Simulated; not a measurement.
# Mn2P2Rb2, a composed functional: a self-consistent calculation at fixed positions

Program: an electronic-structure code (development build), plane waves with its own PAW datasets. The cell is strained, with displaced atoms. It was generated, and needn't be a real material.

## Input

Lengths are in Å, energies in eV and positions fractional. Keys for the starting density, mixing and convergence are left out.

```yaml
crystal:
  lattice:
    - [4.300728, 0.037984, 0.013396]
    - [0.037984, 4.335531, 0.034998]
    - [0.024979, 0.065263, 8.045627]
  atoms:
    - { symbol: Mn, position: [0.0043, 0.955017, 0.989647] }
    - { symbol: Mn, position: [0.443214, 0.443115, 0.015966] }
    - { symbol: P, position: [0.073781, 0.485531, 0.152355] }
    - { symbol: P, position: [0.521121, 0.019465, 0.825724] }
    - { symbol: Rb, position: [0.020891, 0.386305, 0.647307] }
    - { symbol: Rb, position: [0.459927, 0.01266, 0.316026] }
kpoints:
  mp_grid: { grid: [4, 4, 3], shift: [0.5, 0.5, 0.5] }
magnetization:
  spin_polarized: false
scf:
  occupations: { method: fermi_dirac, width: 0.0199 }
  lower_state_search: "off"
hamiltonian:
  pseudopotentials: { kind: paw }
  xc: { exchange: { rpw86: 0.41, slater: 0.59 }, correlation: pbe }
basis:
  ecutwfc: 420
```

## Result

- Free energy: -15585.9391 eV per cell, -2597.6565 eV per atom (its zero depends on the PAW datasets)
- Energy extrapolated to zero smearing: -15585.9297 eV per cell
- Valence electrons: 58
- k-points at the start of the run: 24
- Spin: not polarised

Electrons near each atom are the smooth valence density's integral over a sphere (radii in Å: Mn 1.40, P 1.39, Rb 1.40). The spheres may overlap, only waves up to 11 Å⁻¹ are summed, and the values aren't ionic charges.

| Atom | Electrons |
|---|---|
| Mn 1 | 14.31 |
| Mn 2 | 14.76 |
| P 3 | 5.03 |
| P 4 | 4.40 |
| Rb 5 | 7.50 |
| Rb 6 | 7.52 |

Long-wave Fourier components of the smooth valence density, as the integral over the cell of the density times exp(-iG·r), in electrons:

| h k l | d, Å | Re | Im |
|---|---|---|---|
| 0 0 1 | 8.045 | 25.0 | -1.08 |
| 0 1 0 | 4.335 | 1.71 | -5.93 |
| 1 0 0 | 4.300 | 0.59 | -7.95 |
| 0 0 2 | 4.022 | 15.5 | -2.51 |
| 0 1 1 | 3.842 | 2.13 | -0.49 |
| 1 0 1 | 3.802 | -2.51 | 2.46 |
| 0 1 -1 | 3.791 | -1.62 | 2.82 |
| 1 0 -1 | 3.783 | 2.21 | -10.5 |
| 1 1 0 | 3.080 | 6.70 | 7.79 |
| 1 -1 0 | 3.026 | 10.2 | -0.36 |
| 0 1 2 | 2.972 | -5.38 | 12.6 |
| 1 0 2 | 2.946 | 1.36 | -9.13 |
| 1 0 -2 | 2.929 | 4.12 | 3.22 |
| 0 1 -2 | 2.925 | 1.43 | -11.5 |

This state isn't known to be the ground state. Spin polarisation was switched off, and a magnetic state may lie much lower.
